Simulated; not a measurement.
# Rh4B8Zn2, PBE: a self-consistent calculation at fixed positions

Program: an electronic-structure code (development build), plane waves with its own PAW datasets. The cell is a known structure type with other elements put in, then strained and with its atoms displaced. It was generated, and needn't be a real material.

## Input

Lengths are in Å, energies in eV and positions fractional. Keys for the starting density, mixing and convergence are left out.

```yaml
crystal:
  lattice:
    - [0.027483, 4.165567, 4.144416]
    - [4.149654, 0.000577, 4.171323]
    - [4.150385, 4.193204, -0.000154]
  atoms:
    - { symbol: Rh, position: [0.645776, 0.609866, 0.630537] }
    - { symbol: Rh, position: [0.113296, 0.62569, 0.634099] }
    - { symbol: Rh, position: [0.639342, 0.643552, 0.090287] }
    - { symbol: Rh, position: [0.619339, 0.116884, 0.640887] }
    - { symbol: B, position: [0.363244, 0.353979, 0.383131] }
    - { symbol: B, position: [0.397123, 0.859717, 0.875078] }
    - { symbol: B, position: [0.369695, 0.391688, 0.848898] }
    - { symbol: B, position: [0.869348, 0.388843, 0.870983] }
    - { symbol: B, position: [0.840037, 0.386922, 0.381319] }
    - { symbol: B, position: [0.880916, 0.872378, 0.866342] }
    - { symbol: B, position: [0.374762, 0.861706, 0.37286] }
    - { symbol: B, position: [0.852834, 0.878078, 0.402593] }
    - { symbol: Zn, position: [0.010881, 0.990216, 0.99555] }
    - { symbol: Zn, position: [0.253712, 0.26215, 0.233124] }
kpoints:
  mp_grid: { grid: [4, 4, 4], shift: [0.0, 0.5, 0.5] }
magnetization:
  spin_polarized: false
scf:
  occupations: { method: fermi_dirac, width: 0.1312 }
  lower_state_search: "off"
hamiltonian:
  pseudopotentials: { kind: paw }
  xc: pbe
basis:
  ecutwfc: 420
```

## Result

- Free energy: -33479.7761 eV per cell, -2391.4126 eV per atom (its zero depends on the PAW datasets)
- Energy extrapolated to zero smearing: -33479.5498 eV per cell
- Valence electrons: 116
- k-points at the start of the run: 32
- Spin: not polarised

Electrons near each atom are the smooth valence density's integral over a sphere (radii in Å: Rh 1.40, B 1.15, Zn 1.40). The spheres may overlap, only waves up to 11 Å⁻¹ are summed, and the values aren't ionic charges.

| Atom | Electrons |
|---|---|
| Rh 1 | 17.23 |
| Rh 2 | 17.22 |
| Rh 3 | 17.23 |
| Rh 4 | 17.23 |
| B 5 | 3.05 |
| B 6 | 3.45 |
| B 7 | 3.32 |
| B 8 | 3.41 |
| B 9 | 3.14 |
| B 10 | 3.45 |
| B 11 | 2.95 |
| B 12 | 3.23 |
| Zn 13 | 12.45 |
| Zn 14 | 12.60 |

Long-wave Fourier components of the smooth valence density, as its integral over the cell times exp(-iG·r), in electrons:

| h k l | d, Å | Re | Im |
|---|---|---|---|
| 1 1 1 | 4.812 | -9.23 | -10.5 |
| 0 0 1 | 4.812 | -5.25 | 14.8 |
| 0 1 0 | 4.811 | -9.87 | 11.3 |
| 1 0 0 | 4.769 | -7.65 | 11.8 |
| 1 0 1 | 4.179 | -4.74 | -1.05 |
| 1 1 0 | 4.158 | -5.38 | 1.10 |
| 0 1 1 | 4.136 | -1.22 | 0.58 |
| 0 1 -1 | 2.957 | 17.2 | 3.11 |
| 1 1 2 | 2.950 | 16.9 | -1.78 |
| 1 2 1 | 2.942 | 16.6 | -2.14 |
| 2 1 1 | 2.938 | 16.9 | 0.02 |
| 1 -1 0 | 2.930 | 16.3 | -3.28 |
| 1 0 -1 | 2.923 | 17.0 | 0.00 |
| 1 0 2 | 2.524 | 18.2 | 19.8 |

This state isn't known to be the ground state.
